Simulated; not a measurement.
# O12Bi2Ag, PBE: a self-consistent calculation at fixed positions

Program: an electronic-structure code (development build), plane waves with its own PAW datasets. The cell is a slab in vacuum. It was generated, and needn't be a real material.

## Input

Lengths are in Å, energies in eV and positions fractional. Keys for the starting density, mixing and convergence are left out.

```yaml
crystal:
  lattice:
    - [8.225193, 0.0, 0.0]
    - [1.5561, -5.226105, 0.0]
    - [0.0, 0.0, 20.27989493]
  atoms:
    - { symbol: O, position: [0.21702, 0.362874, 0.46576141] }
    - { symbol: O, position: [0.761389, 0.024482, 0.53844048] }
    - { symbol: O, position: [0.285157, 0.843276, 0.41913432] }
    - { symbol: O, position: [0.695696, 0.54402, 0.58086568] }
    - { symbol: O, position: [0.118107, 0.029057, 0.54209371] }
    - { symbol: O, position: [0.869631, 0.370729, 0.46194881] }
    - { symbol: O, position: [0.353752, 0.540061, 0.56036505] }
    - { symbol: O, position: [0.618654, 0.868974, 0.44248346] }
    - { symbol: Bi, position: [0.215016, 0.318878, 0.55679543] }
    - { symbol: Bi, position: [0.770371, 0.077876, 0.45057895] }
    - { symbol: O, position: [0.410749, 0.044825, 0.53866322] }
    - { symbol: O, position: [0.562704, 0.354915, 0.45837724] }
    - { symbol: O, position: [0.036162, 0.550041, 0.5652077] }
    - { symbol: O, position: [0.936778, 0.839888, 0.42814621] }
    - { symbol: Ag, position: [0.481873, 0.703496, 0.50093829] }
kpoints:
  mp_grid: { grid: [3, 4, 1], shift: [0.0, 0.5, 0.0] }
magnetization:
  spin_polarized: false
scf:
  occupations: { method: methfessel_paxton, width: 0.1491 }
  lower_state_search: "off"
hamiltonian:
  pseudopotentials: { kind: paw }
  xc: pbe
efield:
  axis: 3
  dipole_correction: true
  amplitude: 0.254
basis:
  ecutwfc: 420
```

## Result

- Free energy: -39137.8333 eV per cell, -2609.1889 eV per atom (its zero depends on the PAW datasets)
- Energy extrapolated to zero smearing: -39137.8196 eV per cell
- Valence electrons: 121
- k-points at the start of the run: 6
- Spin: not polarised

Electrons near each atom are the smooth valence density's integral over a sphere (radii in Å: O 0.95, Bi 1.40, Ag 1.40). The spheres may overlap, only waves up to 11 Å⁻¹ are summed, and the values aren't ionic charges.

| Atom | Electrons |
|---|---|
| O 1 | 5.46 |
| O 2 | 5.53 |
| O 3 | 5.11 |
| O 4 | 5.09 |
| O 5 | 5.37 |
| O 6 | 5.35 |
| O 7 | 5.65 |
| O 8 | 5.59 |
| Bi 9 | 14.79 |
| Bi 10 | 14.72 |
| O 11 | 5.63 |
| O 12 | 5.57 |
| O 13 | 5.80 |
| O 14 | 5.79 |
| Ag 15 | 18.38 |

Long-wave Fourier components of the smooth valence density, as its integral over the cell times exp(-iG·r), in electrons:

| h k l | d, Å | Re | Im |
|---|---|---|---|
| 0 0 1 | 20.280 | -114 | 0.73 |
| 0 0 2 | 10.140 | 93.3 | -1.30 |
| 1 0 0 | 7.883 | -13.2 | -2.10 |
| 1 0 1 | 7.348 | 21.4 | 2.33 |
| 1 0 -1 | 7.348 | 5.30 | 1.55 |
| 0 0 3 | 6.760 | -64.7 | 1.57 |
| 1 0 2 | 6.224 | -29.1 | -2.31 |
| 1 0 -2 | 6.224 | 1.34 | -0.71 |
| 0 1 0 | 5.226 | -0.07 | 1.73 |
| 1 0 3 | 5.132 | 35.2 | 2.17 |
| 1 0 -3 | 5.132 | -6.13 | -0.28 |
| 1 1 0 | 5.073 | 0.49 | -1.64 |
| 0 0 4 | 5.070 | 33.7 | -1.50 |
| 0 1 1 | 5.061 | 3.35 | -10.1 |

This state isn't known to be the ground state.
